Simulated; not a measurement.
# Ba2F6MnW, a composed functional +U: a self-consistent calculation at fixed positions

Program: an electronic-structure code (development build), plane waves with its own PAW datasets. The cell is a known structure type with other elements put in, then strained and with its atoms displaced. It was generated, and needn't be a real material.

## Input

Lengths are in Å, energies in eV and positions fractional. Keys for the starting density, mixing and convergence are left out.

```yaml
crystal:
  lattice:
    - [0.027696, 4.193132, 4.191849]
    - [4.20286, 0.01015, 4.209395]
    - [4.202162, 4.20998, 0.010848]
  atoms:
    - { symbol: Ba, position: [0.248104, 0.23862, 0.267271] }
    - { symbol: Ba, position: [0.720039, 0.723858, 0.804034] }
    - { symbol: F, position: [0.76071, 0.246897, 0.291016] }
    - { symbol: F, position: [0.215736, 0.760052, 0.245687] }
    - { symbol: F, position: [0.288125, 0.742712, 0.739238] }
    - { symbol: F, position: [0.771875, 0.298156, 0.743922] }
    - { symbol: F, position: [0.213152, 0.291916, 0.721593] }
    - { symbol: F, position: [0.738914, 0.757176, 0.254512] }
    - { symbol: Mn, position: [0.969849, 0.022007, 0.982242] }
    - { symbol: W, position: [0.5134, 0.475508, 0.492359] }
kpoints:
  mp_grid: { grid: [4, 4, 4], shift: [0.5, 0.0, 0.0] }
magnetization:
  spin_polarized: false
scf:
  occupations: { method: fermi_dirac }
  lower_state_search: "off"
hamiltonian:
  pseudopotentials: { kind: paw }
  xc: { exchange: r2scan, correlation: pbe }
  hubbard:
    projectors: all-electron-ortho-atomic
    sites:
      - { species: Mn, l: d, u_eff: 3.48 }
      - { species: W, l: d, u_eff: 3.0 }
basis:
  ecutwfc: 500
```

## Result

- Free energy: -31083.4593 eV per cell, -3108.3459 eV per atom (its zero depends on the PAW datasets)
- Energy extrapolated to zero smearing: -31083.3858 eV per cell
- Valence electrons: 91
- k-points at the start of the run: 32
- Spin: not polarised

Electrons near each atom are the smooth valence density's integral over a sphere (radii in Å: Ba 1.40, F 0.96, Mn 1.40, W 1.40). The spheres may overlap, only waves up to 11 Å⁻¹ are summed, and the values aren't ionic charges.

| Atom | Electrons |
|---|---|
| Ba 1 | 7.37 |
| Ba 2 | 7.39 |
| F 3 | 6.91 |
| F 4 | 6.76 |
| F 5 | 6.78 |
| F 6 | 6.85 |
| F 7 | 6.81 |
| F 8 | 6.79 |
| Mn 9 | 14.75 |
| W 10 | 13.03 |

Eigenvalues of the Hubbard occupation matrices (for one spin):

- Mn 9 3d: 0.04 0.07 0.97 0.97 0.98
- W 10 5d: 0.14 0.19 0.32 0.93 0.95

Long-wave Fourier components of the smooth valence density, as its integral over the cell times exp(-iG·r), in electrons:

| h k l | d, Å | Re | Im |
|---|---|---|---|
| 1 1 1 | 4.861 | 5.77 | 0.69 |
| 0 1 0 | 4.845 | -1.47 | -2.95 |
| 0 0 1 | 4.844 | 0.07 | 0.74 |
| 1 0 0 | 4.818 | 2.97 | 3.61 |
| 1 0 1 | 4.196 | 22.3 | 3.49 |
| 1 1 0 | 4.195 | 23.4 | -4.14 |
| 0 1 1 | 4.189 | 23.7 | 0.78 |
| 1 2 1 | 2.974 | 12.4 | 3.06 |
| 1 1 2 | 2.974 | 13.8 | 8.16 |
| 0 1 -1 | 2.969 | 13.3 | 6.48 |
| 2 1 1 | 2.964 | 13.8 | -1.12 |
| 1 -1 0 | 2.955 | 12.7 | 4.33 |
| 1 0 -1 | 2.954 | 13.3 | 1.82 |
| 1 2 2 | 2.535 | 10.8 | -2.40 |

This state isn't known to be the ground state.
